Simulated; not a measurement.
# Si2Cd2S8Li4, a composed functional: a self-consistent calculation at fixed positions

Program: an electronic-structure code (development build), plane waves with its own PAW datasets. The cell is a known structure type with other elements put in, at an estimated volume. It was generated, and needn't be a real material.

## Input

Lengths are in Å, energies in eV and positions fractional. Keys for the starting density, mixing and convergence are left out.

```yaml
crystal:
  lattice:
    - [7.901289, 0.0, 0.0]
    - [0.0, 6.920916, 0.0]
    - [0.0, 0.0, 6.444385]
  atoms:
    - { symbol: Si, position: [0.5, 0.16993, 0.80797] }
    - { symbol: Si, position: [0.0, 0.83007, 0.30797] }
    - { symbol: Cd, position: [0.5, 0.84284, 0.30459] }
    - { symbol: Cd, position: [0.0, 0.15716, 0.80459] }
    - { symbol: S, position: [0.5, 0.18476, 0.1754] }
    - { symbol: S, position: [0.0, 0.81524, 0.6754] }
    - { symbol: S, position: [0.5, 0.84406, 0.6973] }
    - { symbol: S, position: [0.0, 0.15594, 0.1973] }
    - { symbol: S, position: [0.25928, 0.3368, 0.6806] }
    - { symbol: S, position: [0.24072, 0.6632, 0.1806] }
    - { symbol: S, position: [0.74072, 0.3368, 0.6806] }
    - { symbol: S, position: [0.75928, 0.6632, 0.1806] }
    - { symbol: Li, position: [0.2453, 0.3324, 0.304] }
    - { symbol: Li, position: [0.2547, 0.6676, 0.804] }
    - { symbol: Li, position: [0.7547, 0.3324, 0.304] }
    - { symbol: Li, position: [0.7453, 0.6676, 0.804] }
kpoints:
  mp_grid: { grid: [3, 3, 3], shift: [0.0, 0.5, 0.5] }
magnetization:
  spin_polarized: false
scf:
  occupations: { method: fermi_dirac }
  lower_state_search: "off"
hamiltonian:
  pseudopotentials: { kind: paw }
  xc: { exchange: { rpbe: 0.46, b88: 0.54 }, correlation: vwn5 }
basis:
  ecutwfc: 420
```

## Result

- Free energy: -26180.1136 eV per cell, -1636.2571 eV per atom (its zero depends on the PAW datasets)
- Energy extrapolated to zero smearing: -26180.1135 eV per cell
- Valence electrons: 108
- k-points at the start of the run: 8
- Spin: not polarised

Electrons near each atom are the smooth valence density's integral over a sphere (radii in Å: Si 1.40, Cd 1.40, S 1.32, Li 1.40). The spheres may overlap, only waves up to 11 Å⁻¹ are summed, and the values aren't ionic charges.

| Atom | Electrons |
|---|---|
| Si 1 | 3.13 |
| Si 2 | 3.13 |
| Cd 3 | 18.78 |
| Cd 4 | 18.78 |
| S 5 | 5.38 |
| S 6 | 5.38 |
| S 7 | 5.38 |
| S 8 | 5.38 |
| S 9 | 5.37 |
| S 10 | 5.37 |
| S 11 | 5.37 |
| S 12 | 5.37 |
| Li 13 | 2.90 |
| Li 14 | 2.90 |
| Li 15 | 2.90 |
| Li 16 | 2.90 |

Long-wave Fourier components of the smooth valence density, as its integral over the cell times exp(-iG·r), in electrons:

| h k l | d, Å | Re | Im |
|---|---|---|---|
| 0 1 0 | 6.921 | 17.0 | 0.00 |
| 1 1 0 | 5.206 | 0.00 | -22.9 |
| 1 -1 0 | 5.206 | 0.00 | 22.9 |
| 1 0 1 | 4.994 | 8.95 | 25.9 |
| 1 0 -1 | 4.994 | 8.95 | -25.9 |
| 0 1 1 | 4.716 | 21.7 | -7.76 |
| 0 1 -1 | 4.716 | -21.7 | -7.76 |
| 1 1 1 | 4.050 | 5.00 | 14.0 |
| 1 1 -1 | 4.050 | 5.00 | -14.0 |
| 1 -1 1 | 4.050 | 5.00 | 14.0 |
| 1 -1 -1 | 4.050 | 5.00 | -14.0 |
| 2 0 0 | 3.951 | 25.8 | 0.00 |
| 0 2 0 | 3.461 | -30.3 | 0.00 |
| 2 1 0 | 3.431 | 34.4 | 0.00 |

This state isn't known to be the ground state.
